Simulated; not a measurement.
# Pt4As4Se4, BLYP: a self-consistent calculation at fixed positions

Program: an electronic-structure code (development build), plane waves with its own PAW datasets. The cell is a known structure type with other elements put in, then strained and with its atoms displaced. It was generated, and needn't be a real material.

## Input

Lengths are in Å, energies in eV and positions fractional. Keys for the starting density, mixing and convergence are left out.

```yaml
crystal:
  lattice:
    - [6.341884, 0.027764, -0.100361]
    - [0.027764, 6.2515, -0.078623]
    - [-0.100361, -0.078623, 6.274465]
  atoms:
    - { symbol: Pt, position: [0.968589, 0.969956, 0.017053] }
    - { symbol: Pt, position: [0.512684, 0.049083, 0.500299] }
    - { symbol: Pt, position: [0.463626, 0.503841, 0.976173] }
    - { symbol: Pt, position: [0.999028, 0.465228, 0.492841] }
    - { symbol: As, position: [0.623485, 0.639286, 0.647174] }
    - { symbol: As, position: [0.904008, 0.370569, 0.100151] }
    - { symbol: As, position: [0.104072, 0.864545, 0.378948] }
    - { symbol: As, position: [0.363039, 0.105477, 0.880411] }
    - { symbol: Se, position: [0.356151, 0.390568, 0.419268] }
    - { symbol: Se, position: [0.076225, 0.623363, 0.892502] }
    - { symbol: Se, position: [0.885654, 0.139936, 0.622988] }
    - { symbol: Se, position: [0.628582, 0.900285, 0.135159] }
kpoints:
  mp_grid: { grid: [3, 3, 3], shift: [0.0, 0.5, 0.5] }
magnetization:
  spin_polarized: false
scf:
  occupations: { method: fermi_dirac }
  lower_state_search: "off"
hamiltonian:
  pseudopotentials: { kind: paw }
  xc: blyp
basis:
  ecutwfc: 420
```

## Result

- Free energy: -91585.2061 eV per cell, -7632.1005 eV per atom (its zero depends on the PAW datasets)
- Energy extrapolated to zero smearing: -91585.1056 eV per cell
- Valence electrons: 196
- k-points at the start of the run: 14
- Spin: not polarised

Electrons near each atom are the smooth valence density's integral over a sphere (radii in Å: Pt 1.40, As 1.40, Se 1.40). The spheres may overlap, only waves up to 11 Å⁻¹ are summed, and the values aren't ionic charges.

| Atom | Electrons |
|---|---|
| Pt 1 | 17.19 |
| Pt 2 | 17.02 |
| Pt 3 | 16.86 |
| Pt 4 | 17.16 |
| As 5 | 13.88 |
| As 6 | 14.02 |
| As 7 | 13.88 |
| As 8 | 13.88 |
| Se 9 | 15.18 |
| Se 10 | 15.23 |
| Se 11 | 15.17 |
| Se 12 | 15.13 |

Long-wave Fourier components of the smooth valence density, as its integral over the cell times exp(-iG·r), in electrons:

| h k l | d, Å | Re | Im |
|---|---|---|---|
| 1 0 0 | 6.339 | 8.17 | 1.51 |
| 0 0 1 | 6.271 | 0.45 | 3.93 |
| 0 1 0 | 6.250 | 0.34 | -4.24 |
| 1 0 -1 | 4.530 | 4.68 | 6.11 |
| 0 1 -1 | 4.483 | -0.07 | 18.5 |
| 1 1 0 | 4.469 | -7.07 | 12.0 |
| 1 -1 0 | 4.432 | -1.14 | 7.90 |
| 1 0 1 | 4.389 | 2.85 | -2.37 |
| 0 1 1 | 4.372 | 3.71 | 5.81 |
| 1 1 -1 | 3.710 | 5.19 | -0.29 |
| 1 -1 -1 | 3.627 | 8.56 | -4.66 |
| 1 -1 1 | 3.612 | 16.6 | 2.27 |
| 1 1 1 | 3.572 | 18.6 | 2.50 |
| 2 0 0 | 3.170 | 53.2 | 8.95 |

This state isn't known to be the ground state.
